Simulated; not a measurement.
# Se2TlNi2, a composed functional: a self-consistent calculation at fixed positions

Program: an electronic-structure code (development build), plane waves with its own PAW datasets. The cell is strained, with displaced atoms. It was generated, and needn't be a real material.

## Input

Lengths are in Å, energies in eV and positions fractional. Keys for the starting density, mixing and convergence are left out.

```yaml
crystal:
  lattice:
    - [-0.056941, 3.919729, -0.06021]
    - [3.939184, -0.056941, -0.011122]
    - [1.960306, 2.035251, -6.677468]
  atoms:
    - { symbol: Se, position: [0.355018, 0.352593, 0.273475] }
    - { symbol: Se, position: [0.660752, 0.643619, 0.722445] }
    - { symbol: Tl, position: [0.016664, 0.981736, 0.00945] }
    - { symbol: Ni, position: [0.75231, 0.26198, 0.494725] }
    - { symbol: Ni, position: [0.270142, 0.736957, 0.500163] }
kpoints:
  mp_grid: { grid: [5, 5, 3], shift: [0.5, 0.5, 0.5] }
magnetization:
  spin_polarized: false
scf:
  occupations: { method: fermi_dirac }
  lower_state_search: "off"
hamiltonian:
  pseudopotentials: { kind: paw }
  xc: { exchange: r2scan, correlation: pbe }
basis:
  ecutwfc: 500
```

## Result

- Free energy: -34102.4864 eV per cell, -6820.4973 eV per atom (its zero depends on the PAW datasets)
- Energy extrapolated to zero smearing: -34102.3836 eV per cell
- Valence electrons: 81
- k-points at the start of the run: 38
- Spin: not polarised

Electrons near each atom are the smooth valence density's integral over a sphere (radii in Å: Se 1.40, Tl 1.40, Ni 1.38). The spheres may overlap, only waves up to 11 Å⁻¹ are summed, and the values aren't ionic charges.

| Atom | Electrons |
|---|---|
| Se 1 | 15.13 |
| Se 2 | 15.11 |
| Tl 3 | 11.17 |
| Ni 4 | 17.55 |
| Ni 5 | 17.54 |

Long-wave Fourier components of the smooth valence density, as the integral over the cell of the density times exp(-iG·r), in electrons:

| h k l | d, Å | Re | Im |
|---|---|---|---|
| 0 0 1 | 6.639 | -27.2 | -1.26 |
| 1 0 1 | 3.789 | -7.19 | -0.85 |
| 0 1 1 | 3.782 | -6.61 | 0.09 |
| 0 1 0 | 3.769 | -9.00 | 0.78 |
| 1 0 0 | 3.726 | -7.36 | -0.06 |
| 0 0 2 | 3.320 | 14.1 | -0.55 |
| 1 0 2 | 2.980 | 21.6 | -1.83 |
| 0 1 2 | 2.951 | 23.4 | 0.60 |
| 0 1 -1 | 2.933 | 28.0 | 1.11 |
| 1 0 -1 | 2.889 | 26.7 | -1.58 |
| 1 -1 0 | 2.818 | 1.05 | -0.75 |
| 1 1 1 | 2.738 | 0.52 | 0.52 |
| 1 -1 1 | 2.611 | 28.4 | -2.96 |
| 1 -1 -1 | 2.578 | 26.6 | -2.87 |

This state isn't known to be the ground state. Spin polarisation was switched off, and a magnetic state may lie much lower.
